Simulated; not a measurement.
# NaBa2ReO6, PBE: a self-consistent calculation at fixed positions

Program: an electronic-structure code (development build), plane waves with its own PAW datasets. The cell is a slab in vacuum. It was generated, and needn't be a real material.

## Input

Lengths are in Å, energies in eV and positions fractional. Keys for the starting density, mixing and convergence are left out.

```yaml
crystal:
  lattice:
    - [5.802056, 0.0, 0.0]
    - [2.88852, -5.040427, 0.0]
    - [0.0, 0.0, 20.73175206]
  atoms:
    - { symbol: Na, position: [0.61563, 0.627985, 0.47416997] }
    - { symbol: Ba, position: [0.288836, 0.287637, 0.42055852] }
    - { symbol: Ba, position: [0.95613, 0.958407, 0.5352149] }
    - { symbol: Re, position: [0.301548, 0.312972, 0.59000089] }
    - { symbol: O, position: [0.275809, 0.798075, 0.40999912] }
    - { symbol: O, position: [0.820802, 0.262842, 0.41346245] }
    - { symbol: O, position: [0.982535, 0.450709, 0.53871013] }
    - { symbol: O, position: [0.449872, 0.002007, 0.53990734] }
    - { symbol: O, position: [0.425377, 0.446986, 0.54003422] }
    - { symbol: O, position: [0.803047, 0.823272, 0.41350994] }
kpoints:
  mp_grid: { grid: [4, 4, 1], shift: [0.0, 0.0, 0.0] }
magnetization:
  spin_polarized: false
scf:
  occupations: { method: fermi_dirac }
  lower_state_search: "off"
hamiltonian:
  pseudopotentials: { kind: paw }
  xc: pbe
efield:
  axis: 3
  dipole_correction: true
basis:
  ecutwfc: 420
```

## Result

- Free energy: -27651.2008 eV per cell, -2765.1201 eV per atom (its zero depends on the PAW datasets)
- Energy extrapolated to zero smearing: -27650.9709 eV per cell
- Valence electrons: 80
- k-points at the start of the run: 10
- Spin: not polarised

Electrons near each atom are the smooth valence density's integral over a sphere (radii in Å: Na 1.40, Ba 1.40, Re 1.40, O 0.95). The spheres may overlap, only waves up to 11 Å⁻¹ are summed, and the values aren't ionic charges.

| Atom | Electrons |
|---|---|
| Na 1 | 8.66 |
| Ba 2 | 7.33 |
| Ba 3 | 7.35 |
| Re 4 | 14.60 |
| O 5 | 5.32 |
| O 6 | 5.32 |
| O 7 | 5.60 |
| O 8 | 5.64 |
| O 9 | 5.87 |
| O 10 | 5.31 |

Long-wave Fourier components of the smooth valence density, as its integral over the cell times exp(-iG·r), in electrons:

| h k l | d, Å | Re | Im |
|---|---|---|---|
| 0 0 1 | 20.732 | -71.9 | -1.14 |
| 0 0 2 | 10.366 | 50.5 | 1.35 |
| 0 0 3 | 6.911 | -23.6 | 0.21 |
| 0 0 4 | 5.183 | -0.47 | -3.71 |
| 0 1 0 | 5.040 | -6.52 | -8.37 |
| 1 0 0 | 5.034 | -6.32 | -8.99 |
| 1 1 0 | 5.023 | -9.24 | 4.79 |
| 0 1 1 | 4.898 | 12.9 | 3.87 |
| 0 1 -1 | 4.898 | -0.70 | 9.25 |
| 1 0 1 | 4.892 | 12.6 | 5.03 |
| 1 0 -1 | 4.892 | -0.79 | 8.98 |
| 1 1 1 | 4.882 | 2.51 | -8.94 |
| 1 1 -1 | 4.882 | 13.4 | 2.36 |
| 0 1 2 | 4.533 | -16.4 | 2.18 |

This state isn't known to be the ground state.
